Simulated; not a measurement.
# S8Mn2Yb4, r2SCAN: a self-consistent calculation at fixed positions

Program: an electronic-structure code (development build), plane waves with its own PAW datasets. The cell is a slab in vacuum. It was generated, and needn't be a real material.

## Input

Lengths are in Å, energies in eV and positions fractional. Keys for the starting density, mixing and convergence are left out.

```yaml
crystal:
  lattice:
    - [8.335123, 0.0, 0.0]
    - [0.276399, -10.873714, 0.0]
    - [0.0, 0.0, 19.28487007]
  atoms:
    - { symbol: S, position: [0.118921, 0.738271, 0.5452923] }
    - { symbol: S, position: [0.598225, 0.254048, 0.55825363] }
    - { symbol: S, position: [0.389136, 0.033919, 0.44076004] }
    - { symbol: S, position: [0.857896, 0.021463, 0.44333213] }
    - { symbol: S, position: [0.608928, 0.739788, 0.55521193] }
    - { symbol: S, position: [0.102371, 0.224328, 0.55165432] }
    - { symbol: S, position: [0.868452, 0.476722, 0.45405869] }
    - { symbol: S, position: [0.32871, 0.523083, 0.46910927] }
    - { symbol: Mn, position: [0.339886, 0.376625, 0.55421318] }
    - { symbol: Mn, position: [0.84534, 0.591035, 0.549804] }
    - { symbol: Yb, position: [0.598627, 0.989341, 0.55923997] }
    - { symbol: Yb, position: [0.12802, 0.004407, 0.55126656] }
    - { symbol: Yb, position: [0.873939, 0.234961, 0.45626865] }
    - { symbol: Yb, position: [0.357642, 0.750991, 0.44755115] }
kpoints:
  mp_grid: { grid: [2, 2, 1], shift: [0.0, 0.0, 0.0] }
magnetization:
  spin_polarized: false
scf:
  occupations: { method: fermi_dirac }
  lower_state_search: standard
hamiltonian:
  pseudopotentials: { kind: paw }
  xc: r2scan
efield:
  axis: 3
  dipole_correction: true
basis:
  ecutwfc: 500
```

## Result

- Free energy: -70281.0580 eV per cell, -5020.0756 eV per atom (its zero depends on the PAW datasets)
- Energy extrapolated to zero smearing: -70280.5969 eV per cell
- Valence electrons: 174
- k-points at the start of the run: 4
- Spin: not polarised

Electrons near each atom are the smooth valence density's integral over a sphere (radii in Å: S 1.32, Mn 1.40, Yb 1.40). The spheres may overlap, only waves up to 11 Å⁻¹ are summed, and the values aren't ionic charges.

| Atom | Electrons |
|---|---|
| S 1 | 5.16 |
| S 2 | 5.17 |
| S 3 | 5.11 |
| S 4 | 5.33 |
| S 5 | 5.23 |
| S 6 | 5.40 |
| S 7 | 5.25 |
| S 8 | 5.24 |
| Mn 9 | 13.93 |
| Mn 10 | 13.93 |
| Yb 11 | 21.89 |
| Yb 12 | 22.01 |
| Yb 13 | 22.11 |
| Yb 14 | 21.93 |

Long-wave Fourier components of the smooth valence density, as its integral over the cell times exp(-iG·r), in electrons:

| h k l | d, Å | Re | Im |
|---|---|---|---|
| 0 0 1 | 19.285 | -163 | 12.1 |
| 0 1 0 | 10.874 | 25.7 | -3.29 |
| 0 0 2 | 9.642 | 131 | -21.6 |
| 0 1 1 | 9.472 | -22.1 | 9.26 |
| 0 1 -1 | 9.472 | -24.7 | -2.86 |
| 1 0 0 | 8.332 | -0.57 | -5.27 |
| 1 0 1 | 7.649 | -0.53 | 2.79 |
| 1 0 -1 | 7.649 | 0.10 | 7.29 |
| 0 1 2 | 7.214 | 15.1 | -14.3 |
| 0 1 -2 | 7.214 | 19.4 | 8.33 |
| 1 1 0 | 6.697 | 14.5 | -23.3 |
| 1 -1 0 | 6.534 | -21.1 | 19.3 |
| 0 0 3 | 6.428 | -87.4 | 26.8 |
| 1 1 1 | 6.326 | -23.7 | 6.78 |

This state isn't known to be the ground state.
